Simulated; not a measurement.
# Mn2VGa, r2SCAN: a self-consistent calculation at fixed positions

Program: an electronic-structure code (development build), plane waves with its own PAW datasets. The cell matches entry 1523348 of the Crystallography Open Database, at 0.991 times its volume per atom.

## Input

Lengths are in Å, energies in eV and positions fractional. Keys for the starting density, mixing and convergence are left out.

```yaml
crystal:
  lattice:
    - [0.0, 3.038512, 3.038512]
    - [3.038512, 0.0, 3.038512]
    - [3.038512, 3.038512, 0.0]
  atoms:
    - { symbol: Mn, position: [0.25, 0.25, 0.25] }
    - { symbol: Mn, position: [0.75, 0.75, 0.75] }
    - { symbol: V, position: [0.5, 0.5, 0.5] }
    - { symbol: Ga, position: [0.0, 0.0, 0.0] }
kpoints:
  mp_grid: { grid: [5, 5, 5], shift: [0.0, 0.0, 0.0] }
magnetization:
  spin_polarized: false
scf:
  occupations: { method: fermi_dirac, width: 0.0266 }
  lower_state_search: "off"
hamiltonian:
  pseudopotentials: { kind: paw }
  xc: r2scan
basis:
  ecutwfc: 500
```

## Result

- Free energy: -14514.3947 eV per cell, -3628.5987 eV per atom (its zero depends on the PAW datasets)
- Energy extrapolated to zero smearing: -14514.3903 eV per cell
- Valence electrons: 56
- k-points at the start of the run: 10
- Spin: not polarised

Electrons near each atom are the smooth valence density's integral over a sphere (radii in Å: Mn 1.40, V 1.40, Ga 1.40). The spheres may overlap, only waves up to 11 Å⁻¹ are summed, and the values aren't ionic charges.

| Atom | Electrons |
|---|---|
| Mn 1 | 14.60 |
| Mn 2 | 14.60 |
| V 3 | 12.17 |
| Ga 4 | 12.27 |

Long-wave Fourier components of the smooth valence density, as the integral over the cell of the density times exp(-iG·r), in electrons:

| h k l | d, Å | Re | Im |
|---|---|---|---|
| 0 0 1 | 3.509 | 0.63 | 0.00 |
| 0 1 0 | 3.509 | 0.63 | 0.00 |
| 1 0 0 | 3.509 | 0.63 | 0.00 |
| 1 1 1 | 3.509 | 0.63 | 0.00 |
| 0 1 1 | 3.038 | -3.46 | 0.00 |
| 1 0 1 | 3.038 | -3.46 | 0.00 |
| 1 1 0 | 3.038 | -3.46 | 0.00 |
| 1 2 1 | 2.149 | 29.4 | 0.00 |
| 2 1 1 | 2.149 | 29.4 | 0.00 |
| 0 1 -1 | 2.149 | 29.4 | 0.00 |
| 1 0 -1 | 2.149 | 29.4 | 0.00 |
| 1 1 2 | 2.149 | 29.4 | 0.00 |
| 1 -1 0 | 2.149 | 29.4 | 0.00 |
| 0 1 2 | 1.832 | 1.44 | 0.00 |

This state isn't known to be the ground state. Spin polarisation was switched off, and a magnetic state may lie much lower.
